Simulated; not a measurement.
# Hf2Au, PBE: a self-consistent calculation at fixed positions

Program: an electronic-structure code (development build), plane waves with its own PAW datasets. The cell matches entry 1510176 of the Crystallography Open Database, at 1.032 times its volume per atom.

## Input

Lengths are in Å, energies in eV and positions fractional. Keys for the starting density, mixing and convergence are left out.

```yaml
crystal:
  lattice:
    - [0.0, 3.264956, 0.0]
    - [3.264956, 0.0, 0.0]
    - [1.632478, 1.632478, -5.864016]
  atoms:
    - { symbol: Hf, position: [0.34, 0.34, 0.32] }
    - { symbol: Hf, position: [0.66, 0.66, 0.68] }
    - { symbol: Au, position: [0.0, 0.0, 0.0] }
kpoints:
  mp_grid: { grid: [6, 6, 3], shift: [0.5, 0.5, 0.0] }
magnetization:
  spin_polarized: false
scf:
  occupations: { method: fermi_dirac }
  lower_state_search: "off"
hamiltonian:
  pseudopotentials: { kind: paw }
  xc: pbe
basis:
  ecutwfc: 420
```

## Result

- Free energy: -44593.3745 eV per cell, -14864.4582 eV per atom (its zero depends on the PAW datasets)
- Energy extrapolated to zero smearing: -44593.3497 eV per cell
- Valence electrons: 71
- k-points at the start of the run: 33
- Spin: not polarised

Electrons near each atom are the smooth valence density's integral over a sphere (radii in Å: Hf 1.40, Au 1.40). The spheres may overlap, only waves up to 11 Å⁻¹ are summed, and the values aren't ionic charges.

| Atom | Electrons |
|---|---|
| Hf 1 | 23.91 |
| Hf 2 | 23.91 |
| Au 3 | 17.96 |

Long-wave Fourier components of the smooth valence density, as its integral over the cell times exp(-iG·r), in electrons:

| h k l | d, Å | Re | Im |
|---|---|---|---|
| 0 0 1 | 5.864 | -3.08 | 0.00 |
| 0 1 0 | 3.145 | -6.93 | 0.00 |
| 0 1 1 | 3.145 | -6.93 | 0.00 |
| 1 0 0 | 3.145 | -6.93 | 0.00 |
| 1 0 1 | 3.145 | -6.93 | 0.00 |
| 0 0 2 | 2.932 | -10.2 | 0.00 |
| 0 1 2 | 2.506 | 39.7 | 0.00 |
| 0 1 -1 | 2.506 | 39.7 | 0.00 |
| 1 0 2 | 2.506 | 39.7 | 0.00 |
| 1 0 -1 | 2.506 | 39.7 | 0.00 |
| 1 1 1 | 2.309 | 36.9 | 0.00 |
| 1 -1 0 | 2.309 | 36.9 | 0.00 |
| 1 1 0 | 2.148 | -3.27 | 0.00 |
| 1 1 2 | 2.148 | -3.27 | 0.00 |

This state isn't known to be the ground state.
